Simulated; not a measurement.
# Br3MnBe2, PBE: a self-consistent calculation at fixed positions

Program: an electronic-structure code (development build), plane waves with its own PAW datasets. The cell is a crystal's, with a point defect. It was generated, and needn't be a real material.

## Input

Lengths are in Å, energies in eV and positions fractional. Keys for the starting density, mixing and convergence are left out.

```yaml
crystal:
  lattice:
    - [-0.001986, -0.016654, 5.516854]
    - [5.398423, 0.064378, -0.001995]
    - [2.760345, 5.096882, -2.775056]
  atoms:
    - { symbol: Br, position: [0.116801, 0.102337, 0.227078] }
    - { symbol: Br, position: [0.884678, 0.919968, 0.761044] }
    - { symbol: Mn, position: [0.377188, 0.341925, 0.755493] }
    - { symbol: Br, position: [0.614379, 0.672863, 0.22922] }
    - { symbol: Be, position: [0.246896, 0.998386, 0.986534] }
    - { symbol: Be, position: [0.748419, 0.995209, 0.996491] }
kpoints:
  mp_grid: { grid: [4, 4, 4], shift: [0.0, 0.5, 0.5] }
magnetization:
  spin_polarized: false
scf:
  occupations: { method: fermi_dirac }
  lower_state_search: "off"
hamiltonian:
  pseudopotentials: { kind: paw }
  xc: pbe
basis:
  ecutwfc: 420
```

## Result

- Free energy: -12431.4614 eV per cell, -2071.9102 eV per atom (its zero depends on the PAW datasets)
- Energy extrapolated to zero smearing: -12431.2192 eV per cell
- Valence electrons: 40
- k-points at the start of the run: 32
- Spin: not polarised

Electrons near each atom are the smooth valence density's integral over a sphere (radii in Å: Br 1.40, Mn 1.40, Be 1.31). The spheres may overlap, only waves up to 11 Å⁻¹ are summed, and the values aren't ionic charges.

| Atom | Electrons |
|---|---|
| Br 1 | 6.15 |
| Br 2 | 6.22 |
| Mn 3 | 14.11 |
| Br 4 | 6.20 |
| Be 5 | 2.48 |
| Be 6 | 2.40 |

Long-wave Fourier components of the smooth valence density, as its integral over the cell times exp(-iG·r), in electrons:

| h k l | d, Å | Re | Im |
|---|---|---|---|
| 0 0 1 | 5.055 | 4.86 | 8.06 |
| 1 0 -1 | 4.855 | -5.70 | 5.18 |
| 1 0 0 | 4.830 | -5.52 | -5.60 |
| 0 1 1 | 4.809 | 12.5 | -4.17 |
| 0 1 0 | 4.715 | 1.52 | -6.98 |
| 1 -1 -1 | 3.859 | -1.22 | -7.53 |
| 1 1 0 | 3.857 | -1.22 | 7.40 |
| 1 -1 -2 | 3.099 | -19.4 | 1.37 |
| 1 1 1 | 3.085 | -19.2 | -1.19 |
| 1 1 -1 | 3.048 | 18.5 | 0.90 |
| 1 -1 0 | 3.037 | 18.5 | -1.10 |
| 0 1 2 | 2.890 | 4.02 | 6.52 |
| 1 0 -2 | 2.884 | 5.00 | 5.73 |
| 1 0 1 | 2.868 | 5.16 | -5.53 |

This state isn't known to be the ground state.
